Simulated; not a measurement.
# Fe2Ni2Mg3, a composed functional: a self-consistent calculation at fixed positions

Program: an electronic-structure code (development build), plane waves with its own PAW datasets. The cell is disordered. It was generated, and needn't be a real material.

## Input

Lengths are in Å, energies in eV and positions fractional. Keys for the starting density, mixing and convergence are left out.

```yaml
crystal:
  lattice:
    - [4.90511, -0.231988, 0.25597]
    - [-0.839563, 5.26078, -0.405372]
    - [0.930347, -0.398733, 4.5455]
  atoms:
    - { symbol: Fe, position: [0.879044, 0.541185, 0.442969] }
    - { symbol: Fe, position: [0.923557, 0.83969, 0.051158] }
    - { symbol: Ni, position: [0.430951, 0.807928, 0.988823] }
    - { symbol: Ni, position: [0.331223, 0.921246, 0.536879] }
    - { symbol: Mg, position: [0.837923, 0.03584, 0.616018] }
    - { symbol: Mg, position: [0.591052, 0.39022, 0.022713] }
    - { symbol: Mg, position: [0.286692, 0.410756, 0.622673] }
kpoints:
  mp_grid: { grid: [4, 4, 4], shift: [0.0, 0.0, 0.0] }
magnetization:
  spin_polarized: false
scf:
  occupations: { method: fermi_dirac }
  lower_state_search: "off"
hamiltonian:
  pseudopotentials: { kind: paw }
  xc: { exchange: pbe, correlation: lda }
basis:
  ecutwfc: 420
```

## Result

- Free energy: -26561.7039 eV per cell, -3794.5291 eV per atom (its zero depends on the PAW datasets)
- Energy extrapolated to zero smearing: -26561.4817 eV per cell
- Valence electrons: 98
- k-points at the start of the run: 36
- Spin: not polarised

Electrons near each atom are the smooth valence density's integral over a sphere (radii in Å: Fe 1.40, Ni 1.38, Mg 1.40). The spheres may overlap, only waves up to 11 Å⁻¹ are summed, and the values aren't ionic charges.

| Atom | Electrons |
|---|---|
| Fe 1 | 15.42 |
| Fe 2 | 15.51 |
| Ni 3 | 17.67 |
| Ni 4 | 17.55 |
| Mg 5 | 9.34 |
| Mg 6 | 9.12 |
| Mg 7 | 9.16 |

Long-wave Fourier components of the smooth valence density, as its integral over the cell times exp(-iG·r), in electrons:

| h k l | d, Å | Re | Im |
|---|---|---|---|
| 0 1 0 | 5.172 | 8.42 | 26.6 |
| 1 0 0 | 4.689 | -4.54 | -1.12 |
| 0 0 1 | 4.456 | -3.45 | 5.80 |
| 1 -1 0 | 3.805 | -8.59 | -9.57 |
| 1 0 1 | 3.665 | -2.71 | 1.39 |
| 0 1 -1 | 3.647 | -1.60 | 6.68 |
| 1 -1 1 | 3.421 | 0.30 | 5.78 |
| 1 1 0 | 3.216 | 1.32 | -9.07 |
| 0 1 1 | 3.157 | 8.07 | 19.1 |
| 1 0 -1 | 2.920 | -20.2 | 13.9 |
| 1 1 1 | 2.690 | 13.2 | 10.9 |
| 0 2 0 | 2.586 | 12.2 | 32.6 |
| 1 -1 -1 | 2.553 | 24.0 | 4.01 |
| 1 1 -1 | 2.533 | 16.9 | 3.28 |

This state isn't known to be the ground state.
